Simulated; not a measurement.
# I2Zn2O8H2, PBE: a self-consistent calculation at fixed positions

Program: an electronic-structure code (development build), plane waves with its own PAW datasets. The cell is strained, with displaced atoms. It was generated, and needn't be a real material.

## Input

Lengths are in Å, energies in eV and positions fractional. Keys for the starting density, mixing and convergence are left out.

```yaml
crystal:
  lattice:
    - [4.637087, 0.002678, 0.016872]
    - [2.315326, -5.547384, 0.015885]
    - [-0.020757, 0.008393, -6.290998]
  atoms:
    - { symbol: I, position: [0.769954, 0.396391, 0.648487] }
    - { symbol: I, position: [0.157563, 0.611456, 0.1398] }
    - { symbol: Zn, position: [0.453777, 0.002891, 0.898311] }
    - { symbol: Zn, position: [0.447396, 0.999041, 0.400166] }
    - { symbol: O, position: [0.703884, 0.107988, 0.641175] }
    - { symbol: O, position: [0.816356, 0.881521, 0.139687] }
    - { symbol: O, position: [0.037818, 0.316365, 0.416024] }
    - { symbol: O, position: [0.361953, 0.688849, 0.926604] }
    - { symbol: O, position: [0.573384, 0.319203, 0.426196] }
    - { symbol: O, position: [0.891622, 0.675474, 0.931989] }
    - { symbol: O, position: [0.221601, 0.173346, 0.147014] }
    - { symbol: O, position: [0.375205, 0.826649, 0.651427] }
    - { symbol: H, position: [0.033262, 0.324502, 0.141263] }
    - { symbol: H, position: [0.380264, 0.67161, 0.646856] }
kpoints:
  mp_grid: { grid: [4, 3, 3], shift: [0.0, 0.5, 0.0] }
magnetization:
  spin_polarized: false
scf:
  occupations: { method: fermi_dirac, width: 0.0764 }
  lower_state_search: "off"
hamiltonian:
  pseudopotentials: { kind: paw }
  xc: pbe
basis:
  ecutwfc: 420
```

## Result

- Free energy: -26209.3299 eV per cell, -1872.0950 eV per atom (its zero depends on the PAW datasets)
- Energy extrapolated to zero smearing: -26209.2854 eV per cell
- Valence electrons: 108
- k-points at the start of the run: 19
- Spin: not polarised

Electrons near each atom are the smooth valence density's integral over a sphere (radii in Å: I 1.40, Zn 1.40, O 0.95, H 0.66). The spheres may overlap, only waves up to 11 Å⁻¹ are summed, and the values aren't ionic charges.

| Atom | Electrons |
|---|---|
| I 1 | 15.98 |
| I 2 | 16.51 |
| Zn 3 | 11.59 |
| Zn 4 | 11.51 |
| O 5 | 5.70 |
| O 6 | 5.81 |
| O 7 | 5.75 |
| O 8 | 5.81 |
| O 9 | 5.76 |
| O 10 | 5.87 |
| O 11 | 5.86 |
| O 12 | 5.91 |
| H 13 | 1.03 |
| H 14 | 1.23 |

Long-wave Fourier components of the smooth valence density, as its integral over the cell times exp(-iG·r), in electrons:

| h k l | d, Å | Re | Im |
|---|---|---|---|
| 0 0 1 | 6.291 | 0.97 | 0.25 |
| 0 1 0 | 5.549 | 2.80 | 0.65 |
| 1 0 0 | 4.280 | -11.0 | -3.33 |
| 1 1 0 | 4.277 | -11.7 | -3.84 |
| 0 1 -1 | 4.167 | -0.83 | 24.3 |
| 0 1 1 | 4.156 | 0.04 | 24.1 |
| 1 1 -1 | 3.549 | -25.9 | 4.21 |
| 1 0 -1 | 3.548 | 25.3 | -3.65 |
| 1 0 1 | 3.530 | -7.72 | -25.4 |
| 1 1 1 | 3.525 | 7.34 | 26.0 |
| 0 0 2 | 3.145 | 6.18 | -7.54 |
| 1 -1 0 | 2.893 | -33.2 | -4.46 |
| 1 2 0 | 2.890 | -32.5 | -1.86 |
| 0 2 0 | 2.774 | 5.04 | -0.31 |

This state isn't known to be the ground state.
